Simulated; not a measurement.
# Cs2Zr2Cu2Se6, revPBE: a self-consistent calculation at fixed positions

Program: an electronic-structure code (development build), plane waves with its own PAW datasets. The cell is strained, with displaced atoms. It was generated, and needn't be a real material.

## Input

Lengths are in Å, energies in eV and positions fractional. Keys for the starting density, mixing and convergence are left out.

```yaml
crystal:
  lattice:
    - [3.917272, 0.020892, -0.006954]
    - [1.916239, -7.867482, 0.039794]
    - [0.0182, 0.055806, -10.40827]
  atoms:
    - { symbol: Cs, position: [0.712745, 0.54966, 0.749129] }
    - { symbol: Cs, position: [0.27797, 0.460885, 0.255863] }
    - { symbol: Zr, position: [0.928145, 0.00567, 0.031419] }
    - { symbol: Zr, position: [0.990389, 0.019172, 0.510733] }
    - { symbol: Cu, position: [0.444031, 0.045992, 0.737552] }
    - { symbol: Cu, position: [0.531828, 0.922751, 0.260869] }
    - { symbol: Se, position: [0.369286, 0.243101, 0.960935] }
    - { symbol: Se, position: [0.708775, 0.740324, 0.454996] }
    - { symbol: Se, position: [0.521854, 0.798517, 0.04986] }
    - { symbol: Se, position: [0.29347, 0.22719, 0.531539] }
    - { symbol: Se, position: [0.979924, 0.888316, 0.748356] }
    - { symbol: Se, position: [0.907772, 0.120911, 0.259837] }
kpoints:
  mp_grid: { grid: [5, 3, 2], shift: [0.0, 0.5, 0.0] }
magnetization:
  spin_polarized: false
scf:
  occupations: { method: fermi_dirac, width: 0.0344 }
  lower_state_search: "off"
hamiltonian:
  pseudopotentials: { kind: paw }
  xc: revpbe
basis:
  ecutwfc: 420
```

## Result

- Free energy: -65841.7865 eV per cell, -5486.8155 eV per atom (its zero depends on the PAW datasets)
- Energy extrapolated to zero smearing: -65841.7865 eV per cell
- Valence electrons: 176
- k-points at the start of the run: 16
- Spin: not polarised

Electrons near each atom are the smooth valence density's integral over a sphere (radii in Å: Cs 1.40, Zr 1.40, Cu 1.40, Se 1.40). The spheres may overlap, only waves up to 11 Å⁻¹ are summed, and the values aren't ionic charges.

| Atom | Electrons |
|---|---|
| Cs 1 | 6.74 |
| Cs 2 | 6.73 |
| Zr 3 | 10.04 |
| Zr 4 | 10.07 |
| Cu 5 | 18.66 |
| Cu 6 | 18.58 |
| Se 7 | 15.05 |
| Se 8 | 15.03 |
| Se 9 | 15.27 |
| Se 10 | 15.31 |
| Se 11 | 15.30 |
| Se 12 | 15.27 |

Long-wave Fourier components of the smooth valence density, as its integral over the cell times exp(-iG·r), in electrons:

| h k l | d, Å | Re | Im |
|---|---|---|---|
| 0 0 1 | 10.408 | -4.65 | -3.69 |
| 0 1 0 | 7.877 | 69.0 | 0.96 |
| 0 1 -1 | 6.314 | -4.34 | 0.11 |
| 0 1 1 | 6.249 | 5.52 | 0.55 |
| 0 0 2 | 5.204 | -8.10 | -2.71 |
| 0 1 -2 | 4.364 | -20.4 | 0.91 |
| 0 1 2 | 4.321 | -18.8 | -13.7 |
| 0 2 0 | 3.939 | 0.14 | 2.50 |
| 1 0 0 | 3.811 | -23.0 | 2.31 |
| 1 1 0 | 3.792 | -36.1 | -1.48 |
| 0 2 -1 | 3.697 | -4.29 | 6.45 |
| 0 2 1 | 3.671 | 4.32 | 17.8 |
| 1 0 1 | 3.586 | 1.76 | -0.86 |
| 1 0 -1 | 3.572 | -27.0 | -7.82 |

This state isn't known to be the ground state.
